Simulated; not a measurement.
# KTe3Co, a composed functional: a self-consistent calculation at fixed positions

Program: an electronic-structure code (development build), plane waves with its own PAW datasets. The cell is a known structure type with other elements put in, at an estimated volume. It was generated, and needn't be a real material.

## Input

Lengths are in Å, energies in eV and positions fractional. Keys for the starting density, mixing and convergence are left out.

```yaml
crystal:
  lattice:
    - [4.969872, 0.0, 0.0]
    - [0.0, 4.969872, 0.0]
    - [0.0, 0.0, 4.969872]
  atoms:
    - { symbol: K, position: [0.0, 0.0, 0.0] }
    - { symbol: Te, position: [0.0, 0.5, 0.5] }
    - { symbol: Te, position: [0.5, 0.0, 0.5] }
    - { symbol: Te, position: [0.5, 0.5, 0.0] }
    - { symbol: Co, position: [0.5, 0.5, 0.5] }
kpoints:
  mp_grid: { grid: [2, 2, 2], shift: [0, 0, 0] }
magnetization:
  spin_polarized: false
scf:
  occupations: { method: fermi_dirac }
hamiltonian:
  pseudopotentials: { kind: paw }
  xc:
    exchange: pbe
    correlation: pbe
    exx: [{ coeff: 0.388, omega: 0.794 }, { coeff: 0.1 }]
basis:
  ecutwfc: 420
```

## Result

The hybrid ran on the mesh above. Its free energy and density were then corrected to a 4×4×4 mesh, by adding the change that a PBE run showed between the two meshes.

- Free energy: -27620.0790 eV per cell, -5524.0158 eV per atom (its zero depends on the PAW datasets)
- Valence electrons: 74
- k-points at the start of the run: 4
- Spin: not polarised

Electrons near each atom are the smooth valence density's integral over a sphere (radii in Å: K 1.40, Te 1.40, Co 1.39). The spheres may overlap, only waves up to 11 Å⁻¹ are summed, and the values aren't ionic charges.

| Atom | Electrons |
|---|---|
| K 1 | 7.91 |
| Te 2 | 14.12 |
| Te 3 | 14.12 |
| Te 4 | 14.12 |
| Co 5 | 17.14 |

Long-wave Fourier components of the smooth valence density, as its integral over the cell times exp(-iG·r), in electrons:

| h k l | d, Å | Re | Im |
|---|---|---|---|
| 0 0 1 | 4.970 | -20.9 | 0.00 |
| 0 1 0 | 4.970 | -20.9 | 0.00 |
| 1 0 0 | 4.970 | -20.9 | 0.00 |
| 0 1 1 | 3.514 | 8.63 | 0.00 |
| 0 1 -1 | 3.514 | 8.63 | 0.00 |
| 1 0 1 | 3.514 | 8.63 | 0.00 |
| 1 0 -1 | 3.514 | 8.63 | 0.00 |
| 1 1 0 | 3.514 | 8.63 | 0.00 |
| 1 -1 0 | 3.514 | 8.63 | 0.00 |
| 1 1 1 | 2.869 | 19.4 | 0.00 |
| 1 1 -1 | 2.869 | 19.4 | 0.00 |
| 1 -1 1 | 2.869 | 19.4 | 0.00 |
| 1 -1 -1 | 2.869 | 19.4 | 0.00 |
| 0 0 2 | 2.485 | 38.8 | 0.00 |

This state isn't known to be the ground state.
